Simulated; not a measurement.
# Li2Ti2O4, r2SCAN: a self-consistent calculation at fixed positions

Program: an electronic-structure code (development build), plane waves with its own PAW datasets. The cell is a known structure type with other elements put in, at an estimated volume. It was generated, and needn't be a real material.

## Input

Lengths are in Å, energies in eV and positions fractional. Keys for the starting density, mixing and convergence are left out.

```yaml
crystal:
  lattice:
    - [4.63525818, 0.0, 0.0]
    - [0.0, 5.82903419, 0.0]
    - [0.0, 0.0, 2.8456061]
  atoms:
    - { symbol: Li, position: [0.25, 0.1161, 0.25] }
    - { symbol: Li, position: [0.75, 0.8839, 0.75] }
    - { symbol: Ti, position: [0.25, 0.63477, 0.25] }
    - { symbol: Ti, position: [0.75, 0.36523, 0.75] }
    - { symbol: O, position: [0.75, 0.1423, 0.25] }
    - { symbol: O, position: [0.25, 0.8577, 0.75] }
    - { symbol: O, position: [0.75, 0.5993, 0.25] }
    - { symbol: O, position: [0.25, 0.4007, 0.75] }
kpoints:
  mp_grid: { grid: [4, 3, 6], shift: [0.0, 0.0, 0.0] }
magnetization:
  spin_polarized: true
scf:
  occupations: { method: fermi_dirac }
hamiltonian:
  pseudopotentials: { kind: paw }
  xc: r2scan
basis:
  ecutwfc: 500
```

## Result

- Free energy: -7704.4768 eV per cell, -963.0596 eV per atom (its zero depends on the PAW datasets)
- Energy extrapolated to zero smearing: -7704.4293 eV per cell
- Valence electrons: 54
- k-points at the start of the run: 24
- Spin: collinear
- Total spin moment of the cell: about 1.9 μB

Electrons near each atom are the smooth valence density's integral over a sphere (radii in Å: Li 1.40, Ti 1.40, O 0.95). The spheres may overlap, only waves up to 11 Å⁻¹ are summed, and the values aren't ionic charges. The spin moments are the program's own, from other spheres that don't overlap.

| Atom | Electrons | Spin moment, μB |
|---|---|---|
| Li 1 | 3.16 | 0.00 |
| Li 2 | 3.16 | 0.00 |
| Ti 3 | 11.78 | 0.62 |
| Ti 4 | 11.78 | 0.62 |
| O 5 | 5.80 | 0.00 |
| O 6 | 5.80 | 0.00 |
| O 7 | 5.80 | 0.01 |
| O 8 | 5.80 | 0.01 |

Long-wave Fourier components of the smooth valence density, as the integral over the cell of the density times exp(-iG·r), in electrons:

| h k l | d, Å | Re | Im |
|---|---|---|---|
| 0 1 0 | 5.829 | -11.7 | 0.00 |
| 1 1 0 | 3.628 | 11.6 | 0.00 |
| 1 -1 0 | 3.628 | -11.6 | 0.00 |
| 0 2 0 | 2.914 | -0.40 | 0.00 |
| 0 1 1 | 2.557 | 5.58 | 0.00 |
| 0 1 -1 | 2.557 | -5.58 | 0.00 |
| 1 2 0 | 2.467 | -0.51 | 0.00 |
| 1 -2 0 | 2.467 | 0.51 | 0.00 |
| 1 0 1 | 2.425 | -0.05 | 0.00 |
| 1 0 -1 | 2.425 | 0.05 | 0.00 |
| 2 0 0 | 2.318 | -29.6 | 0.00 |
| 1 1 1 | 2.239 | 3.67 | 0.00 |
| 1 1 -1 | 2.239 | -3.67 | 0.00 |
| 1 -1 1 | 2.239 | 3.67 | 0.00 |

This state isn't known to be the ground state.
